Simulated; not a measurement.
# Zn8Sn8, r2SCAN: a self-consistent calculation at fixed positions

Program: an electronic-structure code (development build), plane waves with its own PAW datasets. The cell is a known structure type with other elements put in, then strained and with its atoms displaced. It was generated, and needn't be a real material.

## Input

Lengths are in Å, energies in eV and positions fractional. Keys for the starting density, mixing and convergence are left out.

```yaml
crystal:
  lattice:
    - [6.190858, 0.023444, 0.007356]
    - [0.029186, 7.833269, -0.066936]
    - [0.0096, -0.07017, 8.212454]
  atoms:
    - { symbol: Zn, position: [0.462306, 0.097346, 0.86483] }
    - { symbol: Zn, position: [0.038764, 0.875346, 0.354787] }
    - { symbol: Zn, position: [0.963963, 0.379197, 0.129019] }
    - { symbol: Zn, position: [0.536724, 0.613913, 0.639552] }
    - { symbol: Zn, position: [0.55038, 0.889411, 0.130414] }
    - { symbol: Zn, position: [0.961419, 0.111374, 0.64319] }
    - { symbol: Zn, position: [0.056267, 0.619407, 0.874838] }
    - { symbol: Zn, position: [0.458226, 0.38578, 0.370775] }
    - { symbol: Sn, position: [0.151866, 0.075274, 0.110658] }
    - { symbol: Sn, position: [0.349023, 0.907004, 0.618222] }
    - { symbol: Sn, position: [0.635033, 0.4205, 0.902018] }
    - { symbol: Sn, position: [0.860857, 0.588269, 0.395325] }
    - { symbol: Sn, position: [0.856982, 0.928739, 0.892118] }
    - { symbol: Sn, position: [0.656886, 0.092619, 0.388156] }
    - { symbol: Sn, position: [0.375828, 0.581868, 0.097218] }
    - { symbol: Sn, position: [0.137592, 0.415379, 0.606748] }
kpoints:
  mp_grid: { grid: [3, 3, 3], shift: [0.5, 0.5, 0.0] }
magnetization:
  spin_polarized: false
scf:
  occupations: { method: fermi_dirac }
  lower_state_search: "off"
hamiltonian:
  pseudopotentials: { kind: paw }
  xc: r2scan
basis:
  ecutwfc: 500
```

## Result

- Free energy: -74909.5579 eV per cell, -4681.8474 eV per atom (its zero depends on the PAW datasets)
- Energy extrapolated to zero smearing: -74909.3784 eV per cell
- Valence electrons: 208
- k-points at the start of the run: 14
- Spin: not polarised

Electrons near each atom are the smooth valence density's integral over a sphere (radii in Å: Zn 1.40, Sn 1.40). The spheres may overlap, only waves up to 11 Å⁻¹ are summed, and the values aren't ionic charges.

| Atom | Electrons |
|---|---|
| Zn 1 | 11.21 |
| Zn 2 | 11.21 |
| Zn 3 | 11.13 |
| Zn 4 | 11.17 |
| Zn 5 | 11.19 |
| Zn 6 | 11.20 |
| Zn 7 | 11.13 |
| Zn 8 | 11.15 |
| Sn 9 | 12.27 |
| Sn 10 | 12.24 |
| Sn 11 | 12.30 |
| Sn 12 | 12.26 |
| Sn 13 | 12.30 |
| Sn 14 | 12.21 |
| Sn 15 | 12.33 |
| Sn 16 | 12.25 |

Long-wave Fourier components of the smooth valence density, as its integral over the cell times exp(-iG·r), in electrons:

| h k l | d, Å | Re | Im |
|---|---|---|---|
| 0 0 1 | 8.211 | 3.39 | 0.83 |
| 0 1 0 | 7.832 | 1.09 | 1.50 |
| 1 0 0 | 6.191 | -0.27 | -0.35 |
| 0 1 -1 | 5.717 | 3.23 | -0.03 |
| 0 1 1 | 5.620 | 1.00 | 1.29 |
| 1 0 1 | 4.949 | 0.06 | -1.49 |
| 1 0 -1 | 4.938 | -5.30 | 0.80 |
| 1 1 0 | 4.875 | 4.07 | 0.61 |
| 1 -1 0 | 4.839 | 0.36 | 1.94 |
| 1 1 -1 | 4.208 | -4.71 | -2.82 |
| 1 -1 1 | 4.192 | -6.50 | -0.20 |
| 1 1 1 | 4.176 | -0.27 | -0.11 |
| 1 -1 -1 | 4.146 | 0.29 | 2.81 |
| 0 0 2 | 4.106 | 8.94 | -0.17 |

This state isn't known to be the ground state.
